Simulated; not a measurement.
# Lu6MoSbTe, r2SCAN: a self-consistent calculation at fixed positions

Program: an electronic-structure code (development build), plane waves with its own PAW datasets. The cell is a crystal's, with a point defect. It was generated, and needn't be a real material.

## Input

Lengths are in Å, energies in eV and positions fractional. Keys for the starting density, mixing and convergence are left out.

```yaml
crystal:
  lattice:
    - [4.029681, 7.170441, -0.070122]
    - [-3.975594, 7.139214, -0.066397]
    - [-0.002002, -0.042345, 4.237385]
  atoms:
    - { symbol: Lu, position: [0.23609, 0.752937, 0.979512] }
    - { symbol: Lu, position: [0.780157, 0.993606, 0.944759] }
    - { symbol: Lu, position: [0.995156, 0.221658, 0.964952] }
    - { symbol: Mo, position: [0.994604, 0.996969, 0.431523] }
    - { symbol: Lu, position: [0.605033, 0.40534, 0.513645] }
    - { symbol: Lu, position: [0.357983, 0.031634, 0.446729] }
    - { symbol: Lu, position: [0.024399, 0.612782, 0.512373] }
    - { symbol: Sb, position: [0.330647, 0.350015, 0.972513] }
    - { symbol: Te, position: [0.71198, 0.651005, 0.97986] }
kpoints:
  mp_grid: { grid: [3, 3, 4], shift: [0.5, 0.0, 0.0] }
magnetization:
  spin_polarized: false
scf:
  occupations: { method: fermi_dirac }
  lower_state_search: "off"
hamiltonian:
  pseudopotentials: { kind: paw }
  xc: r2scan
basis:
  ecutwfc: 500
```

## Result

- Free energy: -106928.2322 eV per cell, -11880.9147 eV per atom (its zero depends on the PAW datasets)
- Energy extrapolated to zero smearing: -106928.1495 eV per cell
- Valence electrons: 195
- k-points at the start of the run: 19
- Spin: not polarised

Electrons near each atom are the smooth valence density's integral over a sphere (radii in Å: Lu 1.40, Mo 1.40, Sb 1.40, Te 1.40). The spheres may overlap, only waves up to 11 Å⁻¹ are summed, and the values aren't ionic charges.

| Atom | Electrons |
|---|---|
| Lu 1 | 23.01 |
| Lu 2 | 23.02 |
| Lu 3 | 23.03 |
| Mo 4 | 12.82 |
| Lu 5 | 22.73 |
| Lu 6 | 22.73 |
| Lu 7 | 22.84 |
| Sb 8 | 13.29 |
| Te 9 | 14.22 |

Long-wave Fourier components of the smooth valence density, as its integral over the cell times exp(-iG·r), in electrons:

| h k l | d, Å | Re | Im |
|---|---|---|---|
| 1 1 0 | 7.154 | 19.1 | 5.17 |
| 1 0 0 | 7.009 | 22.3 | -4.39 |
| 0 1 0 | 6.963 | 9.93 | -0.21 |
| 0 0 1 | 4.237 | 13.1 | 9.66 |
| 2 1 0 | 4.111 | -5.10 | 12.3 |
| 1 2 0 | 4.083 | -19.4 | -9.58 |
| 1 -1 0 | 4.003 | -0.47 | -12.8 |
| 1 1 -1 | 3.677 | 20.6 | -4.49 |
| 1 0 -1 | 3.642 | 24.4 | 1.38 |
| 0 1 -1 | 3.634 | 12.7 | 10.6 |
| 1 1 1 | 3.615 | 4.93 | 3.86 |
| 1 0 1 | 3.609 | 5.79 | 10.5 |
| 0 1 1 | 3.605 | 13.7 | -3.50 |
| 2 2 0 | 3.577 | 3.30 | 1.85 |

This state isn't known to be the ground state.
